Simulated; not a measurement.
# Eu4Se8Ge2, PBE: a self-consistent calculation at fixed positions

Program: an electronic-structure code (development build), plane waves with its own PAW datasets. The cell is strained, with displaced atoms. It was generated, and needn't be a real material.

## Input

Lengths are in Å, energies in eV and positions fractional. Keys for the starting density, mixing and convergence are left out.

```yaml
crystal:
  lattice:
    - [6.884284, 0.11168, -0.00986]
    - [0.113135, 7.132623, 0.108838]
    - [-2.593816, 0.081269, 7.918852]
  atoms:
    - { symbol: Eu, position: [0.719231, 0.220058, 0.050126] }
    - { symbol: Eu, position: [0.270159, 0.72573, 0.938802] }
    - { symbol: Eu, position: [0.759681, 0.207944, 0.572504] }
    - { symbol: Eu, position: [0.245604, 0.713036, 0.434291] }
    - { symbol: Se, position: [0.079373, 0.283993, 0.382017] }
    - { symbol: Se, position: [0.907677, 0.765159, 0.609791] }
    - { symbol: Se, position: [0.098166, 0.277511, 0.917713] }
    - { symbol: Se, position: [0.903158, 0.787939, 0.068217] }
    - { symbol: Se, position: [0.520647, 0.48183, 0.272166] }
    - { symbol: Se, position: [0.485244, 0.987363, 0.738891] }
    - { symbol: Ge, position: [0.252891, 0.259222, 0.183017] }
    - { symbol: Ge, position: [0.724526, 0.751164, 0.798045] }
    - { symbol: Se, position: [0.480026, 0.975003, 0.24936] }
    - { symbol: Se, position: [0.516772, 0.502309, 0.734881] }
kpoints:
  mp_grid: { grid: [3, 3, 3], shift: [0.0, 0.0, 0.0] }
magnetization:
  spin_polarized: false
scf:
  occupations: { method: fermi_dirac }
  lower_state_search: "off"
hamiltonian:
  pseudopotentials: { kind: paw }
  xc: pbe
basis:
  ecutwfc: 420
```

## Result

- Free energy: -87397.0309 eV per cell, -6242.6451 eV per atom (its zero depends on the PAW datasets)
- Energy extrapolated to zero smearing: -87395.1985 eV per cell
- Valence electrons: 224
- k-points at the start of the run: 14
- Spin: not polarised

Electrons near each atom are the smooth valence density's integral over a sphere (radii in Å: Eu 1.40, Se 1.40, Ge 1.40). The spheres may overlap, only waves up to 11 Å⁻¹ are summed, and the values aren't ionic charges.

| Atom | Electrons |
|---|---|
| Eu 1 | 14.71 |
| Eu 2 | 14.72 |
| Eu 3 | 14.71 |
| Eu 4 | 14.71 |
| Se 5 | 15.07 |
| Se 6 | 15.12 |
| Se 7 | 15.23 |
| Se 8 | 15.16 |
| Se 9 | 15.07 |
| Se 10 | 15.15 |
| Ge 11 | 13.37 |
| Ge 12 | 13.52 |
| Se 13 | 15.05 |
| Se 14 | 15.17 |

Long-wave Fourier components of the smooth valence density, as its integral over the cell times exp(-iG·r), in electrons:

| h k l | d, Å | Re | Im |
|---|---|---|---|
| 0 0 1 | 7.912 | 9.73 | 2.72 |
| 0 1 0 | 7.127 | -0.56 | 2.34 |
| 1 0 0 | 6.535 | -14.7 | 0.83 |
| 1 0 -1 | 6.056 | 28.2 | -0.67 |
| 0 1 1 | 5.379 | -22.7 | 0.19 |
| 0 1 -1 | 5.216 | 31.2 | -4.21 |
| 1 1 0 | 4.916 | -1.75 | 7.30 |
| 1 -1 0 | 4.723 | 0.49 | 14.1 |
| 1 1 -1 | 4.646 | -10.5 | 0.89 |
| 1 -1 -1 | 4.584 | 8.73 | -1.79 |
| 1 0 1 | 4.406 | -24.4 | -3.12 |
| 1 0 -2 | 3.982 | 21.1 | -1.42 |
| 0 0 2 | 3.956 | -14.6 | -0.64 |
| 1 1 1 | 3.824 | -11.1 | 1.33 |

This state isn't known to be the ground state.
